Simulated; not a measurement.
# Cu2Te2, r2SCAN: a self-consistent calculation at fixed positions

Program: an electronic-structure code (development build), plane waves with its own PAW datasets. The cell is a slab in vacuum. It was generated, and needn't be a real material.

## Input

Lengths are in Å, energies in eV and positions fractional. Keys for the starting density, mixing and convergence are left out.

```yaml
crystal:
  lattice:
    - [6.714868, 0.0, 0.0]
    - [0.087845, -4.943029, 0.0]
    - [0.0, 0.0, 14.341562]
  atoms:
    - { symbol: Cu, position: [0.448719, 0.790869, 0.140935], spin: 1.0 }
    - { symbol: Cu, position: [0.540892, 0.29492, 0.146926], spin: 1.0 }
    - { symbol: Te, position: [0.222287, 0.161982, 0.03248] }
    - { symbol: Te, position: [0.773372, 0.68365, 0.041433] }
kpoints:
  mp_grid: { grid: [3, 4, 1], shift: [0.0, 0.0, 0.0] }
magnetization:
  spin_polarized: true
scf:
  occupations: { method: gaussian, width: 0.1245 }
hamiltonian:
  pseudopotentials: { kind: paw }
  xc: r2scan
basis:
  ecutwfc: 500
```

## Result

- Free energy: -27248.3054 eV per cell, -6812.0763 eV per atom (its zero depends on the PAW datasets)
- Energy extrapolated to zero smearing: -27248.2935 eV per cell
- Valence electrons: 70
- k-points at the start of the run: 7
- Spin: collinear
- Total spin moment of the cell: about 0.5 μB

Electrons near each atom are the smooth valence density's integral over a sphere (radii in Å: Cu 1.40, Te 1.40). The spheres may overlap, only waves up to 11 Å⁻¹ are summed, and the values aren't ionic charges. The spin moments are the program's own, from other spheres that don't overlap.

| Atom | Electrons | Spin moment, μB |
|---|---|---|
| Cu 1 | 18.22 | 0.03 |
| Cu 2 | 18.15 | 0.02 |
| Te 3 | 13.87 | 0.12 |
| Te 4 | 13.88 | 0.12 |

Long-wave Fourier components of the smooth valence density, as its integral over the cell times exp(-iG·r), in electrons:

| h k l | d, Å | Re | Im |
|---|---|---|---|
| 0 0 1 | 14.342 | 53.5 | -36.5 |
| 0 0 2 | 7.171 | 17.2 | -47.8 |
| 1 0 0 | 6.714 | -29.6 | -1.05 |
| 1 0 1 | 6.080 | -16.6 | 24.4 |
| 1 0 -1 | 6.080 | -16.6 | -26.3 |
| 0 1 0 | 4.943 | 1.11 | 0.94 |
| 1 0 2 | 4.901 | 11.3 | 29.0 |
| 1 0 -2 | 4.901 | 11.0 | -30.4 |
| 0 0 3 | 4.780 | -11.5 | -30.3 |
| 0 1 1 | 4.673 | 1.91 | 1.57 |
| 0 1 -1 | 4.673 | 0.90 | 0.78 |
| 0 1 2 | 4.070 | 3.66 | 1.47 |
| 0 1 -2 | 4.070 | 0.19 | 1.03 |
| 1 1 0 | 4.015 | -10.5 | -13.0 |

This state isn't known to be the ground state.
